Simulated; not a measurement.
# SrI2, a composed functional: a self-consistent calculation at fixed positions

Program: an electronic-structure code (development build), plane waves with its own PAW datasets. The cell is a known structure type with other elements put in, then strained and with its atoms displaced. It was generated, and needn't be a real material.

## Input

Lengths are in Å, energies in eV and positions fractional. Keys for the starting density, mixing and convergence are left out.

```yaml
crystal:
  lattice:
    - [0.168204, 3.87587, 3.783105]
    - [3.969175, 0.130953, 3.820357]
    - [3.957781, 3.901727, 0.142347]
  atoms:
    - { symbol: Sr, position: [0.033125, 0.052813, 0.955841] }
    - { symbol: I, position: [0.187565, 0.35001, 0.185231] }
    - { symbol: I, position: [0.763907, 0.756445, 0.71848] }
kpoints:
  mp_grid: { grid: [3, 3, 3], shift: [0, 0, 0] }
magnetization:
  spin_polarized: false
scf:
  occupations: { method: fermi_dirac, width: 0.0102 }
hamiltonian:
  pseudopotentials: { kind: paw }
  xc: { exchange: pbesol, correlation: pbesol, exx: { coeff: 0.288 } }
basis:
  ecutwfc: 420
```

## Result

The hybrid ran on the mesh above. Its free energy and density were then corrected to a 4×4×4 mesh, by adding the change that a PBEsol run showed between the two meshes.

- Free energy: -18442.5266 eV per cell, -6147.5089 eV per atom (its zero depends on the PAW datasets)
- Valence electrons: 44
- k-points at the start of the run: 14
- Spin: not polarised

Electrons near each atom are the smooth valence density's integral over a sphere (radii in Å: Sr 1.40, I 1.40). The spheres may overlap, only waves up to 11 Å⁻¹ are summed, and the values aren't ionic charges.

| Atom | Electrons |
|---|---|
| Sr 1 | 8.02 |
| I 2 | 15.22 |
| I 3 | 15.23 |

Long-wave Fourier components of the smooth valence density, as its integral over the cell times exp(-iG·r), in electrons:

| h k l | d, Å | Re | Im |
|---|---|---|---|
| 1 1 1 | 4.568 | 5.12 | -1.88 |
| 0 1 0 | 4.366 | -1.05 | 0.39 |
| 0 0 1 | 4.344 | 8.79 | 2.57 |
| 1 0 0 | 4.311 | 12.4 | -0.39 |
| 0 1 1 | 3.874 | -18.2 | 0.44 |
| 1 0 1 | 3.820 | -14.7 | -9.71 |
| 1 1 0 | 3.727 | -18.6 | 1.34 |
| 1 1 2 | 2.776 | 21.2 | 7.71 |
| 1 2 1 | 2.750 | 21.1 | -6.16 |
| 2 1 1 | 2.703 | 20.6 | 2.89 |
| 1 -1 0 | 2.667 | 17.7 | 7.80 |
| 0 1 -1 | 2.633 | 16.5 | -12.0 |
| 1 0 -1 | 2.626 | 21.0 | -4.48 |
| 1 2 2 | 2.388 | 0.88 | -1.21 |

This state isn't known to be the ground state.
